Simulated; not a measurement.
# NiBaTb2O5, PBE: a self-consistent calculation at fixed positions

Program: an electronic-structure code (development build), plane waves with its own PAW datasets. The cell is strained, with displaced atoms. It was generated, and needn't be a real material.

## Input

Lengths are in Å, energies in eV and positions fractional. Keys for the starting density, mixing and convergence are left out.

```yaml
crystal:
  lattice:
    - [0.05183, 5.718293, 0.003733]
    - [3.774643, 0.033806, 0.063767]
    - [1.817097, 2.872378, -5.593934]
  atoms:
    - { symbol: Ni, position: [0.514951, 0.499115, 0.998034] }
    - { symbol: Ba, position: [0.994869, 0.000383, 0.009874] }
    - { symbol: Tb, position: [0.698234, 0.200979, 0.596912] }
    - { symbol: Tb, position: [0.282835, 0.796805, 0.413097] }
    - { symbol: O, position: [0.102601, 0.334812, 0.351328] }
    - { symbol: O, position: [0.558492, 0.320857, 0.352185] }
    - { symbol: O, position: [0.91227, 0.674267, 0.655811] }
    - { symbol: O, position: [0.429988, 0.66938, 0.660409] }
    - { symbol: O, position: [0.493254, 0.980373, 0.009604] }
kpoints:
  mp_grid: { grid: [4, 5, 3], shift: [0.5, 0.0, 0.0] }
magnetization:
  spin_polarized: false
scf:
  occupations: { method: fermi_dirac }
  lower_state_search: "off"
hamiltonian:
  pseudopotentials: { kind: paw }
  xc: pbe
basis:
  ecutwfc: 420
```

## Result

- Free energy: -34511.7546 eV per cell, -3834.6394 eV per atom (its zero depends on the PAW datasets)
- Energy extrapolated to zero smearing: -34511.0639 eV per cell
- Valence electrons: 96
- k-points at the start of the run: 30
- Spin: not polarised

Electrons near each atom are the smooth valence density's integral over a sphere (radii in Å: Ni 1.38, Ba 1.40, Tb 1.40, O 0.95). The spheres may overlap, only waves up to 11 Å⁻¹ are summed, and the values aren't ionic charges.

| Atom | Electrons |
|---|---|
| Ni 1 | 17.90 |
| Ba 2 | 7.35 |
| Tb 3 | 17.31 |
| Tb 4 | 17.46 |
| O 5 | 5.69 |
| O 6 | 5.68 |
| O 7 | 5.71 |
| O 8 | 5.67 |
| O 9 | 5.75 |

Long-wave Fourier components of the smooth valence density, as its integral over the cell times exp(-iG·r), in electrons:

| h k l | d, Å | Re | Im |
|---|---|---|---|
| 0 0 1 | 5.625 | -10.8 | 0.67 |
| 1 0 0 | 5.099 | -24.2 | 0.20 |
| 1 0 1 | 5.095 | -25.6 | 1.64 |
| 0 1 0 | 3.614 | -6.74 | 0.56 |
| 0 1 1 | 3.541 | -7.11 | -0.14 |
| 1 1 1 | 3.175 | -9.16 | -2.61 |
| 1 0 -1 | 3.137 | 4.91 | 3.14 |
| 1 0 2 | 3.135 | 5.97 | 0.73 |
| 1 -1 0 | 3.123 | -9.70 | -2.14 |
| 2 0 1 | 2.859 | 25.5 | 0.47 |
| 0 0 2 | 2.813 | 23.3 | -0.75 |
| 1 1 0 | 2.800 | 29.4 | 0.46 |
| 1 -1 1 | 2.763 | 28.7 | -0.26 |
| 1 1 2 | 2.731 | 28.3 | -1.88 |

This state isn't known to be the ground state.
